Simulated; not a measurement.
# Cd2C4N4, r2SCAN: a self-consistent calculation at fixed positions

Program: an electronic-structure code (development build), plane waves with its own PAW datasets. The cell is a slab in vacuum. It was generated, and needn't be a real material.

## Input

Lengths are in Å, energies in eV and positions fractional. Keys for the starting density, mixing and convergence are left out.

```yaml
crystal:
  lattice:
    - [6.38383, 0.0, 0.0]
    - [-0.005817, 6.36434, 0.0]
    - [0.0, 0.0, 17.584759]
  atoms:
    - { symbol: Cd, position: [0.489651, 0.514946, 0.095833] }
    - { symbol: C, position: [0.203896, 0.194047, 0.345564] }
    - { symbol: C, position: [0.800869, 0.813499, 0.340596] }
    - { symbol: C, position: [0.829498, 0.185292, 0.204823] }
    - { symbol: C, position: [0.200497, 0.805149, 0.206836] }
    - { symbol: Cd, position: [0.984507, 0.994166, 0.273143] }
    - { symbol: "N", position: [0.312758, 0.306654, 0.02085] }
    - { symbol: "N", position: [0.69183, 0.699088, 0.012457] }
    - { symbol: "N", position: [0.709473, 0.276682, 0.168674] }
    - { symbol: "N", position: [0.288209, 0.72514, 0.157784] }
kpoints:
  mp_grid: { grid: [3, 3, 1], shift: [0.0, 0.0, 0.0] }
magnetization:
  spin_polarized: false
scf:
  occupations: { method: fermi_dirac }
  lower_state_search: "off"
hamiltonian:
  pseudopotentials: { kind: paw }
  xc: r2scan
basis:
  ecutwfc: 500
```

## Result

- Free energy: -19050.1225 eV per cell, -1905.0122 eV per atom (its zero depends on the PAW datasets)
- Energy extrapolated to zero smearing: -19049.7746 eV per cell
- Valence electrons: 76
- k-points at the start of the run: 5
- Spin: not polarised

Electrons near each atom are the smooth valence density's integral over a sphere (radii in Å: Cd 1.40, C 1.06, N 1.02). The spheres may overlap, only waves up to 11 Å⁻¹ are summed, and the values aren't ionic charges.

| Atom | Electrons |
|---|---|
| Cd 1 | 18.71 |
| C 2 | 2.95 |
| C 3 | 3.08 |
| C 4 | 4.69 |
| C 5 | 4.61 |
| Cd 6 | 19.30 |
| N 7 | 4.18 |
| N 8 | 4.15 |
| N 9 | 5.30 |
| N 10 | 5.38 |

Long-wave Fourier components of the smooth valence density, as the integral over the cell of the density times exp(-iG·r), in electrons:

| h k l | d, Å | Re | Im |
|---|---|---|---|
| 0 0 1 | 17.585 | 26.2 | -54.1 |
| 0 0 2 | 8.792 | -15.5 | -19.7 |
| 1 0 0 | 6.384 | -0.85 | 0.36 |
| 0 1 0 | 6.364 | 0.72 | 2.41 |
| 1 0 1 | 6.001 | -21.1 | -10.8 |
| 1 0 -1 | 6.001 | -22.6 | 8.12 |
| 0 1 1 | 5.984 | -20.1 | -8.83 |
| 0 1 -1 | 5.984 | -22.7 | 12.1 |
| 0 0 3 | 5.862 | 4.34 | -1.03 |
| 1 0 2 | 5.166 | -29.7 | 21.4 |
| 1 0 -2 | 5.166 | -25.3 | -26.0 |
| 0 1 2 | 5.155 | -26.3 | 23.8 |
| 0 1 -2 | 5.155 | -28.8 | -23.0 |
| 1 -1 0 | 4.509 | 34.7 | 4.08 |

This state isn't known to be the ground state.
